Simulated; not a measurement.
# ZrO4H10C2, a composed functional: a self-consistent calculation at fixed positions

Program: an electronic-structure code (development build), plane waves with its own PAW datasets. The system is an isolated atom, molecule or cluster in a periodic box.

## Input

Lengths are in Å, energies in eV and positions fractional. Keys for the starting density, mixing and convergence are left out.

```yaml
crystal:
  lattice:
    - [15.069959, 0.0, 0.0]
    - [0.0, 14.544643, 0.0]
    - [0.0, 0.0, 14.514246]
  atoms:
    - { symbol: Zr, position: [0.499492902, 0.494750263, 0.498132888] }
    - { symbol: O, position: [0.501521718, 0.437420986, 0.350563738] }
    - { symbol: H, position: [0.560507878, 0.427837652, 0.326441883] }
    - { symbol: O, position: [0.486304136, 0.643631758, 0.435254021] }
    - { symbol: H, position: [0.539818568, 0.674240362, 0.427652756] }
    - { symbol: O, position: [0.497104497, 0.554878562, 0.648245677] }
    - { symbol: H, position: [0.552606012, 0.573051528, 0.673558117] }
    - { symbol: O, position: [0.513714204, 0.344601299, 0.558822075] }
    - { symbol: H, position: [0.570961885, 0.325759638, 0.579072765] }
    - { symbol: C, position: [0.662224355, 0.506022075, 0.503621581] }
    - { symbol: H, position: [0.672556752, 0.57675619, 0.464427492] }
    - { symbol: H, position: [0.681328355, 0.506103941, 0.567291931] }
    - { symbol: H, position: [0.685595841, 0.455477221, 0.452934499] }
    - { symbol: C, position: [0.343459304, 0.47633373, 0.504045039] }
    - { symbol: H, position: [0.314404159, 0.545309141, 0.480858195] }
    - { symbol: H, position: [0.31865656, 0.425972552, 0.463389485] }
    - { symbol: H, position: [0.321771521, 0.468852825, 0.576662742] }
kpoints:
  mp_grid: { grid: [1, 1, 1], shift: [0.0, 0.0, 0.0] }
magnetization:
  spin_polarized: false
scf:
  occupations: { method: gaussian, width: 0.0497 }
  lower_state_search: "off"
hamiltonian:
  pseudopotentials: { kind: paw }
  xc:
    exchange: { pbe: { weight: 1.0, kappa: 0.646, mu: 0.1031 } }
    correlation: pbesol
basis:
  ecutwfc: 420
```

## Result

- Free energy: -6990.6876 eV per cell, -411.2169 eV per atom (its zero depends on the PAW datasets)
- Energy extrapolated to zero smearing: -6990.6653 eV per cell
- Valence electrons: 54
- k-points at the start of the run: 1
- Spin: not polarised

Electrons near each atom are the smooth valence density's integral over a sphere (radii in Å: Zr 1.40, O 0.95, H 0.66, C 1.06). The spheres may overlap, only waves up to 11 Å⁻¹ are summed, and the values aren't ionic charges.

| Atom | Electrons |
|---|---|
| Zr 1 | 9.66 |
| O 2 | 5.70 |
| H 3 | 1.05 |
| O 4 | 5.72 |
| H 5 | 1.16 |
| O 6 | 5.70 |
| H 7 | 1.09 |
| O 8 | 5.69 |
| H 9 | 1.09 |
| C 10 | 4.31 |
| H 11 | 0.75 |
| H 12 | 1.02 |
| H 13 | 0.84 |
| C 14 | 4.32 |
| H 15 | 0.78 |
| H 16 | 0.95 |
| H 17 | 0.82 |

Long-wave Fourier components of the smooth valence density, as its integral over the cell times exp(-iG·r), in electrons:

| h k l | d, Å | Re | Im |
|---|---|---|---|
| 1 0 0 | 15.070 | -45.9 | 0.98 |
| 0 1 0 | 14.545 | -45.5 | -1.47 |
| 0 0 1 | 14.514 | -45.5 | -0.14 |
| 1 1 0 | 10.465 | 37.8 | 0.42 |
| 1 -1 0 | 10.465 | 37.8 | -1.83 |
| 1 0 1 | 10.454 | 37.7 | -0.47 |
| 1 0 -1 | 10.454 | 37.9 | -0.94 |
| 0 1 1 | 10.274 | 38.3 | 1.40 |
| 0 1 -1 | 10.274 | 37.8 | 1.26 |
| 1 1 1 | 8.489 | -31.1 | -0.73 |
| 1 1 -1 | 8.489 | -30.6 | -0.33 |
| 1 -1 1 | 8.489 | -30.9 | 1.33 |
| 1 -1 -1 | 8.489 | -31.2 | 1.65 |
| 2 0 0 | 7.535 | 29.9 | -1.52 |

This state isn't known to be the ground state.
